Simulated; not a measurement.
# Mo6NaS8, a composed functional: a self-consistent calculation at fixed positions

Program: an electronic-structure code (development build), plane waves with its own PAW datasets. The cell is a known structure type with other elements put in, at an estimated volume. It was generated, and needn't be a real material.

## Input

Lengths are in Å, energies in eV and positions fractional. Keys for the starting density, mixing and convergence are left out.

```yaml
crystal:
  lattice:
    - [4.58677383, 2.64817644, 3.74276331]
    - [-4.58677383, 2.64817644, 3.74276331]
    - [0.0, -5.29635389, 3.74276331]
  atoms:
    - { symbol: Mo, position: [0.4154, 0.5592, 0.2329] }
    - { symbol: Mo, position: [0.2329, 0.4154, 0.5592] }
    - { symbol: Mo, position: [0.5592, 0.2329, 0.4154] }
    - { symbol: Mo, position: [0.5846, 0.4408, 0.7671] }
    - { symbol: Mo, position: [0.7671, 0.5846, 0.4408] }
    - { symbol: Mo, position: [0.4408, 0.7671, 0.5846] }
    - { symbol: Na, position: [0.0, 0.0, 0.0] }
    - { symbol: S, position: [0.7559, 0.3755, 0.1187] }
    - { symbol: S, position: [0.1187, 0.7559, 0.3755] }
    - { symbol: S, position: [0.3755, 0.1187, 0.7559] }
    - { symbol: S, position: [0.2441, 0.6245, 0.8813] }
    - { symbol: S, position: [0.8813, 0.2441, 0.6245] }
    - { symbol: S, position: [0.6245, 0.8813, 0.2441] }
    - { symbol: S, position: [0.2288, 0.2288, 0.2288] }
    - { symbol: S, position: [0.7712, 0.7712, 0.7712] }
kpoints:
  mp_grid: { grid: [3, 3, 3], shift: [0.5, 0.5, 0.5] }
magnetization:
  spin_polarized: false
scf:
  occupations: { method: fermi_dirac, width: 0.023 }
  lower_state_search: "off"
hamiltonian:
  pseudopotentials: { kind: paw }
  xc: { exchange: { rpw86: 0.85, pbe: 0.15 }, correlation: pbe }
basis:
  ecutwfc: 420
```

## Result

- Free energy: -38762.3528 eV per cell, -2584.1569 eV per atom (its zero depends on the PAW datasets)
- Energy extrapolated to zero smearing: -38762.3416 eV per cell
- Valence electrons: 141
- k-points at the start of the run: 6
- Spin: not polarised

Electrons near each atom are the smooth valence density's integral over a sphere (radii in Å: Mo 1.40, Na 1.40, S 1.32). The spheres may overlap, only waves up to 11 Å⁻¹ are summed, and the values aren't ionic charges.

| Atom | Electrons |
|---|---|
| Mo 1 | 12.96 |
| Mo 2 | 12.96 |
| Mo 3 | 12.96 |
| Mo 4 | 12.96 |
| Mo 5 | 12.96 |
| Mo 6 | 12.96 |
| Na 7 | 8.35 |
| S 8 | 5.45 |
| S 9 | 5.45 |
| S 10 | 5.45 |
| S 11 | 5.45 |
| S 12 | 5.45 |
| S 13 | 5.45 |
| S 14 | 5.46 |
| S 15 | 5.46 |

Long-wave Fourier components of the smooth valence density, as its integral over the cell times exp(-iG·r), in electrons:

| h k l | d, Å | Re | Im |
|---|---|---|---|
| 0 0 1 | 6.485 | -30.7 | 0.00 |
| 0 1 0 | 6.485 | -30.7 | 0.00 |
| 1 0 0 | 6.485 | -30.7 | 0.00 |
| 0 1 -1 | 4.587 | 16.4 | 0.00 |
| 1 0 -1 | 4.587 | 16.4 | 0.00 |
| 1 -1 0 | 4.587 | 16.4 | 0.00 |
| 1 0 1 | 4.585 | 16.6 | 0.00 |
| 0 1 1 | 4.585 | 16.6 | 0.00 |
| 1 1 0 | 4.585 | 16.6 | 0.00 |
| 1 1 -1 | 3.745 | 8.73 | 0.00 |
| 1 -1 1 | 3.745 | 8.73 | 0.00 |
| 1 -1 -1 | 3.745 | 8.73 | 0.00 |
| 1 1 1 | 3.743 | 18.7 | 0.00 |
| 0 0 2 | 3.243 | -0.15 | 0.00 |

This state isn't known to be the ground state.
